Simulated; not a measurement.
# Tb2Co4Si4, r2SCAN: a self-consistent calculation at fixed positions

Program: an electronic-structure code (development build), plane waves with its own PAW datasets. The cell is a crystal's, with a point defect. It was generated, and needn't be a real material.

## Input

Lengths are in Å, energies in eV and positions fractional. Keys for the starting density, mixing and convergence are left out.

```yaml
crystal:
  lattice:
    - [4.453714, 2.860356, 0.048442]
    - [4.317123, -2.641888, 0.266146]
    - [-0.335136, -2.523927, -5.954715]
  atoms:
    - { symbol: Tb, position: [0.816283, 0.890483, 0.786392] }
    - { symbol: Tb, position: [0.204449, 0.03892, 0.261795] }
    - { symbol: Co, position: [0.53014, 0.565331, 0.789593] }
    - { symbol: Si, position: [0.130733, 0.282184, 0.695744] }
    - { symbol: Co, position: [0.477057, 0.503746, 0.19761] }
    - { symbol: Co, position: [0.817615, 0.758946, 0.339236] }
    - { symbol: Si, position: [0.505906, 0.845052, 0.011283] }
    - { symbol: Si, position: [0.707057, 0.524148, 0.488533] }
    - { symbol: Si, position: [0.534797, 0.189524, 0.973425] }
    - { symbol: Co, position: [0.362697, 0.485158, 0.518317] }
kpoints:
  mp_grid: { grid: [4, 4, 3], shift: [0.0, 0.5, 0.0] }
magnetization:
  spin_polarized: false
scf:
  occupations: { method: fermi_dirac }
  lower_state_search: standard
hamiltonian:
  pseudopotentials: { kind: paw }
  xc: r2scan
basis:
  ecutwfc: 500
```

## Result

- Free energy: -42976.7190 eV per cell, -4297.6719 eV per atom (its zero depends on the PAW datasets)
- Energy extrapolated to zero smearing: -42976.5512 eV per cell
- Valence electrons: 122
- k-points at the start of the run: 24
- Spin: not polarised

Electrons near each atom are the smooth valence density's integral over a sphere (radii in Å: Tb 1.40, Co 1.39, Si 1.40). The spheres may overlap, only waves up to 11 Å⁻¹ are summed, and the values aren't ionic charges.

| Atom | Electrons |
|---|---|
| Tb 1 | 17.21 |
| Tb 2 | 17.02 |
| Co 3 | 17.82 |
| Si 4 | 4.01 |
| Co 5 | 17.51 |
| Co 6 | 17.40 |
| Si 7 | 5.11 |
| Si 8 | 5.95 |
| Si 9 | 4.88 |
| Co 10 | 17.87 |

Long-wave Fourier components of the smooth valence density, as its integral over the cell times exp(-iG·r), in electrons:

| h k l | d, Å | Re | Im |
|---|---|---|---|
| 0 0 1 | 6.035 | -10.5 | -8.68 |
| 1 0 0 | 4.468 | -26.3 | 3.52 |
| 0 1 0 | 4.407 | -17.0 | 23.3 |
| 1 0 -1 | 4.395 | 12.2 | 10.4 |
| 1 1 0 | 4.370 | 15.4 | 8.70 |
| 0 1 1 | 4.101 | 8.92 | -6.96 |
| 1 1 -1 | 3.687 | 16.1 | -13.7 |
| 1 1 1 | 3.408 | -7.58 | -5.70 |
| 0 1 -1 | 3.187 | 11.7 | 1.70 |
| 1 0 1 | 3.111 | -17.7 | 2.57 |
| 1 0 -2 | 3.038 | 18.9 | -21.6 |
| 0 0 2 | 3.018 | -33.8 | 13.5 |
| 0 1 2 | 2.859 | -27.4 | -2.89 |
| 1 -1 -1 | 2.742 | 12.1 | 1.80 |

This state isn't known to be the ground state.
